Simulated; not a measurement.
# AlAu2Sc, a composed functional: a self-consistent calculation at fixed positions

Program: an electronic-structure code (development build), plane waves with its own PAW datasets. The cell is a known structure type with other elements put in, then strained and with its atoms displaced. It was generated, and needn't be a real material.

## Input

Lengths are in Å, energies in eV and positions fractional. Keys for the starting density, mixing and convergence are left out.

```yaml
crystal:
  lattice:
    - [-0.041027, 3.307583, 3.271637]
    - [3.171117, 0.026405, 3.204206]
    - [3.268491, 3.337526, -0.07097]
  atoms:
    - { symbol: Al, position: [0.992689, 0.990678, 0.970755] }
    - { symbol: Au, position: [0.253727, 0.215069, 0.275241] }
    - { symbol: Au, position: [0.724185, 0.777253, 0.761368] }
    - { symbol: Sc, position: [0.48944, 0.493357, 0.537028] }
kpoints:
  mp_grid: { grid: [3, 3, 3], shift: [0, 0, 0] }
magnetization:
  spin_polarized: false
scf:
  occupations: { method: fermi_dirac }
hamiltonian:
  pseudopotentials: { kind: paw }
  xc: { exchange: pbe, correlation: pbe, exx: { coeff: 0.312 } }
basis:
  ecutwfc: 420
```

## Result

The hybrid ran on the mesh above. Its free energy and density were then corrected to a 5×5×5 mesh, by adding the change that a PBE run showed between the two meshes.

- Free energy: -28975.9549 eV per cell, -7243.9887 eV per atom (its zero depends on the PAW datasets)
- Valence electrons: 52
- k-points at the start of the run: 14
- Spin: not polarised

Electrons near each atom are the smooth valence density's integral over a sphere (radii in Å: Al 1.40, Au 1.40, Sc 1.40). The spheres may overlap, only waves up to 11 Å⁻¹ are summed, and the values aren't ionic charges.

| Atom | Electrons |
|---|---|
| Al 1 | 2.07 |
| Au 2 | 18.02 |
| Au 3 | 18.04 |
| Sc 4 | 9.58 |

Long-wave Fourier components of the smooth valence density, as the integral over the cell of the density times exp(-iG·r), in electrons:

| h k l | d, Å | Re | Im |
|---|---|---|---|
| 0 0 1 | 3.857 | -7.49 | 2.10 |
| 1 0 0 | 3.811 | -9.00 | -0.63 |
| 1 1 1 | 3.746 | -8.00 | 1.27 |
| 0 1 0 | 3.706 | -1.01 | -0.12 |
| 1 0 1 | 3.309 | -17.8 | 0.20 |
| 1 1 0 | 3.271 | -17.7 | -1.54 |
| 0 1 1 | 3.238 | -17.5 | 1.16 |
| 1 0 -1 | 2.352 | 22.3 | 4.73 |
| 1 1 2 | 2.334 | 22.1 | -4.12 |
| 0 1 -1 | 2.327 | 21.6 | 3.67 |
| 2 1 1 | 2.326 | 22.5 | 0.56 |
| 1 -1 0 | 2.295 | 21.3 | 0.87 |
| 1 2 1 | 2.254 | 20.9 | -0.35 |
| 1 0 2 | 2.007 | -1.34 | 1.14 |

This state isn't known to be the ground state.
